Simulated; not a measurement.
# N3Ca3B, PBE: a self-consistent calculation at fixed positions

Program: an electronic-structure code (development build), plane waves with its own PAW datasets. The cell is strained, with displaced atoms. It was generated, and needn't be a real material.

## Input

Lengths are in Å, energies in eV and positions fractional. Keys for the starting density, mixing and convergence are left out.

```yaml
crystal:
  lattice:
    - [3.521085, 0.084156, -0.040926]
    - [0.084156, 3.368585, -0.034874]
    - [-0.094707, -0.080701, 8.256325]
  atoms:
    - { symbol: "N", position: [0.984168, 0.057326, 0.325072] }
    - { symbol: "N", position: [0.011353, 0.97026, 0.66609] }
    - { symbol: Ca, position: [0.510232, 0.488059, 0.278441] }
    - { symbol: Ca, position: [0.468152, 0.51226, 0.712722] }
    - { symbol: "N", position: [0.486896, 0.48453, 0.005531] }
    - { symbol: Ca, position: [0.025383, 0.022217, 0.996281] }
    - { symbol: B, position: [0.993076, 0.011837, 0.492013] }
kpoints:
  mp_grid: { grid: [5, 5, 2], shift: [0.5, 0.0, 0.5] }
magnetization:
  spin_polarized: false
scf:
  occupations: { method: fermi_dirac }
  lower_state_search: "off"
hamiltonian:
  pseudopotentials: { kind: paw }
  xc: pbe
basis:
  ecutwfc: 420
```

## Result

- Free energy: -6765.0964 eV per cell, -966.4423 eV per atom (its zero depends on the PAW datasets)
- Energy extrapolated to zero smearing: -6765.0867 eV per cell
- Valence electrons: 48
- k-points at the start of the run: 25
- Spin: not polarised

Electrons near each atom are the smooth valence density's integral over a sphere (radii in Å: N 1.02, Ca 1.40, B 1.15). The spheres may overlap, only waves up to 11 Å⁻¹ are summed, and the values aren't ionic charges.

| Atom | Electrons |
|---|---|
| N 1 | 5.08 |
| N 2 | 5.01 |
| Ca 3 | 8.80 |
| Ca 4 | 8.71 |
| N 5 | 4.79 |
| Ca 6 | 8.72 |
| B 7 | 3.94 |

Long-wave Fourier components of the smooth valence density, as the integral over the cell of the density times exp(-iG·r), in electrons:

| h k l | d, Å | Re | Im |
|---|---|---|---|
| 0 0 1 | 8.254 | 3.08 | -0.33 |
| 0 0 2 | 4.127 | -4.20 | -0.77 |
| 1 0 0 | 3.517 | -0.94 | -2.03 |
| 0 1 0 | 3.365 | -1.32 | -1.99 |
| 1 0 -1 | 3.262 | -2.59 | -1.45 |
| 1 0 1 | 3.210 | 1.69 | -0.86 |
| 0 1 -1 | 3.137 | 2.41 | -1.19 |
| 0 1 1 | 3.095 | -2.77 | -0.52 |
| 0 0 3 | 2.751 | 20.3 | 0.90 |
| 1 0 -2 | 2.707 | 9.99 | -1.36 |
| 1 0 2 | 2.648 | 7.76 | 0.34 |
| 0 1 -2 | 2.633 | 7.20 | -1.47 |
| 0 1 2 | 2.584 | 10.5 | 0.06 |
| 1 1 0 | 2.493 | 23.5 | -0.66 |

This state isn't known to be the ground state.
